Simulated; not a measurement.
# Mg2C3RhTi, PBE: a self-consistent calculation at fixed positions

Program: an electronic-structure code (development build), plane waves with its own PAW datasets. The cell is a stack of two films. It was generated, and needn't be a real material.

## Input

Lengths are in Å, energies in eV and positions fractional. Keys for the starting density, mixing and convergence are left out.

```yaml
crystal:
  lattice:
    - [3.062904, -0.03272, 0.047439]
    - [0.010043, 3.283253, -0.013834]
    - [0.132693, -0.038448, 8.700885]
  atoms:
    - { symbol: Mg, position: [0.654535, 0.771148, 0.118999] }
    - { symbol: Mg, position: [0.866941, 0.999263, 0.450422] }
    - { symbol: C, position: [0.094843, 0.235642, 0.148905] }
    - { symbol: C, position: [0.421285, 0.507438, 0.421794] }
    - { symbol: C, position: [0.280215, 0.422338, 0.286416] }
    - { symbol: Rh, position: [0.283511, 0.352386, 0.865033] }
    - { symbol: Ti, position: [0.765414, 0.828858, 0.699859] }
kpoints:
  mp_grid: { grid: [6, 6, 2], shift: [0.0, 0.5, 0.5] }
magnetization:
  spin_polarized: false
scf:
  occupations: { method: fermi_dirac }
  lower_state_search: "off"
hamiltonian:
  pseudopotentials: { kind: paw }
  xc: pbe
basis:
  ecutwfc: 420
```

## Result

- Free energy: -13498.6387 eV per cell, -1928.3770 eV per atom (its zero depends on the PAW datasets)
- Energy extrapolated to zero smearing: -13498.5686 eV per cell
- Valence electrons: 61
- k-points at the start of the run: 36
- Spin: not polarised

Electrons near each atom are the smooth valence density's integral over a sphere (radii in Å: Mg 1.40, C 1.06, Rh 1.40, Ti 1.40). The spheres may overlap, only waves up to 11 Å⁻¹ are summed, and the values aren't ionic charges.

| Atom | Electrons |
|---|---|
| Mg 1 | 9.45 |
| Mg 2 | 9.54 |
| C 3 | 4.01 |
| C 4 | 4.32 |
| C 5 | 4.55 |
| Rh 6 | 16.15 |
| Ti 7 | 10.94 |

Long-wave Fourier components of the smooth valence density, as its integral over the cell times exp(-iG·r), in electrons:

| h k l | d, Å | Re | Im |
|---|---|---|---|
| 0 0 1 | 8.698 | 3.18 | 4.89 |
| 0 0 2 | 4.349 | -3.81 | 5.49 |
| 0 1 0 | 3.283 | 0.55 | 1.28 |
| 0 1 -1 | 3.080 | -10.9 | -2.45 |
| 0 1 1 | 3.063 | -6.47 | -5.27 |
| 1 0 0 | 3.062 | -1.41 | 3.12 |
| 1 0 1 | 2.916 | -3.09 | -8.82 |
| 0 0 3 | 2.899 | -12.6 | -11.0 |
| 1 0 -1 | 2.861 | -8.72 | -8.81 |
| 0 1 -2 | 2.631 | -11.7 | 5.54 |
| 0 1 2 | 2.610 | 19.7 | -8.73 |
| 1 0 2 | 2.541 | 17.5 | 2.70 |
| 1 0 -2 | 2.468 | -13.2 | 0.99 |
| 1 -1 0 | 2.248 | 24.2 | 17.2 |

This state isn't known to be the ground state.
